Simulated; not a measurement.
# Si2Hf4, r2SCAN +U: a self-consistent calculation at fixed positions

Program: an electronic-structure code (development build), plane waves with its own PAW datasets. The cell is a known structure type with other elements put in, at an estimated volume. It was generated, and needn't be a real material.

## Input

Lengths are in Å, energies in eV and positions fractional. Keys for the starting density, mixing and convergence are left out.

```yaml
crystal:
  lattice:
    - [0.0, 0.0, 5.198385]
    - [3.284586, -3.284586, 2.599193]
    - [3.284586, 3.284586, -2.599193]
  atoms:
    - { symbol: Si, position: [0.25, 0.0, 0.0] }
    - { symbol: Si, position: [0.75, 0.0, 0.0] }
    - { symbol: Hf, position: [0.66, 0.5, 0.82] }
    - { symbol: Hf, position: [0.16, 0.18, 0.5] }
    - { symbol: Hf, position: [0.34, 0.5, 0.18] }
    - { symbol: Hf, position: [0.84, 0.82, 0.5] }
kpoints:
  mp_grid: { grid: [5, 4, 4], shift: [0.5, 0.5, 0.5] }
magnetization:
  spin_polarized: false
scf:
  occupations: { method: fermi_dirac, width: 0.0154 }
  lower_state_search: "off"
hamiltonian:
  pseudopotentials: { kind: paw }
  xc: r2scan
  hubbard:
    projectors: all-electron-ortho-atomic
    sites: [{ species: Hf, l: d, u_eff: 6.01 }]
basis:
  ecutwfc: 500
```

## Result

- Free energy: -64189.5974 eV per cell, -10698.2662 eV per atom (its zero depends on the PAW datasets)
- Energy extrapolated to zero smearing: -64189.5956 eV per cell
- Valence electrons: 112
- k-points at the start of the run: 26
- Spin: not polarised

Electrons near each atom are the smooth valence density's integral over a sphere (radii in Å: Si 1.40, Hf 1.40). The spheres may overlap, only waves up to 11 Å⁻¹ are summed, and the values aren't ionic charges.

| Atom | Electrons |
|---|---|
| Si 1 | 3.83 |
| Si 2 | 3.83 |
| Hf 3 | 23.93 |
| Hf 4 | 23.93 |
| Hf 5 | 23.93 |
| Hf 6 | 23.93 |

Eigenvalues of the Hubbard occupation matrices (for one spin):

- Hf 3 5d: 0.25 0.28 0.30 0.33 0.33
- Hf 4 5d: 0.25 0.28 0.30 0.33 0.33
- Hf 5 5d: 0.25 0.28 0.30 0.33 0.33
- Hf 6 5d: 0.25 0.28 0.30 0.33 0.33

Long-wave Fourier components of the smooth valence density, as its integral over the cell times exp(-iG·r), in electrons:

| h k l | d, Å | Re | Im |
|---|---|---|---|
| 0 0 1 | 4.645 | -19.9 | 0.00 |
| 0 1 0 | 4.645 | -19.9 | 0.00 |
| 0 1 -1 | 3.285 | -28.4 | 0.00 |
| 0 1 1 | 3.285 | -28.4 | 0.00 |
| 2 1 -1 | 2.599 | 60.8 | 0.00 |
| 1 1 -2 | 2.558 | -47.0 | 0.00 |
| 1 0 1 | 2.558 | -47.0 | 0.00 |
| 1 0 -2 | 2.558 | 47.0 | 0.00 |
| 1 1 1 | 2.558 | 47.0 | 0.00 |
| 1 2 -1 | 2.558 | 47.0 | 0.00 |
| 1 -1 0 | 2.558 | 47.0 | 0.00 |
| 1 2 0 | 2.558 | -47.0 | 0.00 |
| 1 -1 -1 | 2.558 | -47.0 | 0.00 |
| 0 0 2 | 2.323 | 11.0 | 0.00 |

This state isn't known to be the ground state.
